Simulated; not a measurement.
# W2O4, r2SCAN +U: a self-consistent calculation at fixed positions

Program: an electronic-structure code (development build), plane waves with its own PAW datasets. The cell is a known structure type with other elements put in, at an estimated volume. It was generated, and needn't be a real material.

## Input

Lengths are in Å, energies in eV and positions fractional. Keys for the starting density, mixing and convergence are left out.

```yaml
crystal:
  lattice:
    - [4.63737082, 0.0, 0.0]
    - [0.0, 4.63737082, 0.0]
    - [0.0, 0.0, 3.04838349]
  atoms:
    - { symbol: W, position: [0.0, 0.0, 0.0], spin: 2.0 }
    - { symbol: W, position: [0.5, 0.5, 0.5], spin: 2.0 }
    - { symbol: O, position: [0.304, 0.304, 0.0] }
    - { symbol: O, position: [0.696, 0.696, 0.0] }
    - { symbol: O, position: [0.804, 0.196, 0.5] }
    - { symbol: O, position: [0.196, 0.804, 0.5] }
kpoints:
  mp_grid: { grid: [4, 4, 6], shift: [0.0, 0.0, 0.0] }
magnetization:
  spin_polarized: true
scf:
  occupations: { method: fermi_dirac, width: 0.0788 }
hamiltonian:
  pseudopotentials: { kind: paw }
  xc: r2scan
  hubbard:
    projectors: all-electron-ortho-atomic
    sites: [{ species: W, l: d, u_eff: 1.74 }]
basis:
  ecutwfc: 500
```

## Result

- Free energy: -23066.3139 eV per cell, -3844.3856 eV per atom (its zero depends on the PAW datasets)
- Energy extrapolated to zero smearing: -23066.3020 eV per cell
- Valence electrons: 52
- k-points at the start of the run: 24
- Spin: collinear
- Total spin moment of the cell: about 4.0 μB

Electrons near each atom are the smooth valence density's integral over a sphere (radii in Å: W 1.40, O 0.95). The spheres may overlap, only waves up to 11 Å⁻¹ are summed, and the values aren't ionic charges. The spin moments are the program's own, from other spheres that don't overlap.

| Atom | Electrons | Spin moment, μB |
|---|---|---|
| W 1 | 13.10 | 1.00 |
| W 2 | 13.10 | 1.00 |
| O 3 | 5.91 | 0.02 |
| O 4 | 5.91 | 0.02 |
| O 5 | 5.91 | 0.02 |
| O 6 | 5.91 | 0.02 |

Long-wave Fourier components of the smooth valence density, as its integral over the cell times exp(-iG·r), in electrons:

| h k l | d, Å | Re | Im |
|---|---|---|---|
| 1 1 0 | 3.279 | 17.9 | 0.00 |
| 1 -1 0 | 3.279 | 17.9 | 0.00 |
| 0 1 1 | 2.547 | 6.56 | 0.00 |
| 0 1 -1 | 2.547 | 6.56 | 0.00 |
| 1 0 1 | 2.547 | 6.56 | 0.00 |
| 1 0 -1 | 2.547 | 6.56 | 0.00 |
| 0 2 0 | 2.319 | -0.88 | 0.00 |
| 2 0 0 | 2.319 | -0.88 | 0.00 |
| 1 1 1 | 2.233 | -12.4 | 0.00 |
| 1 1 -1 | 2.233 | -12.4 | 0.00 |
| 1 -1 1 | 2.233 | 12.4 | 0.00 |
| 1 -1 -1 | 2.233 | 12.4 | 0.00 |
| 1 2 0 | 2.074 | 7.68 | 0.00 |
| 1 -2 0 | 2.074 | -7.68 | 0.00 |

This state isn't known to be the ground state.
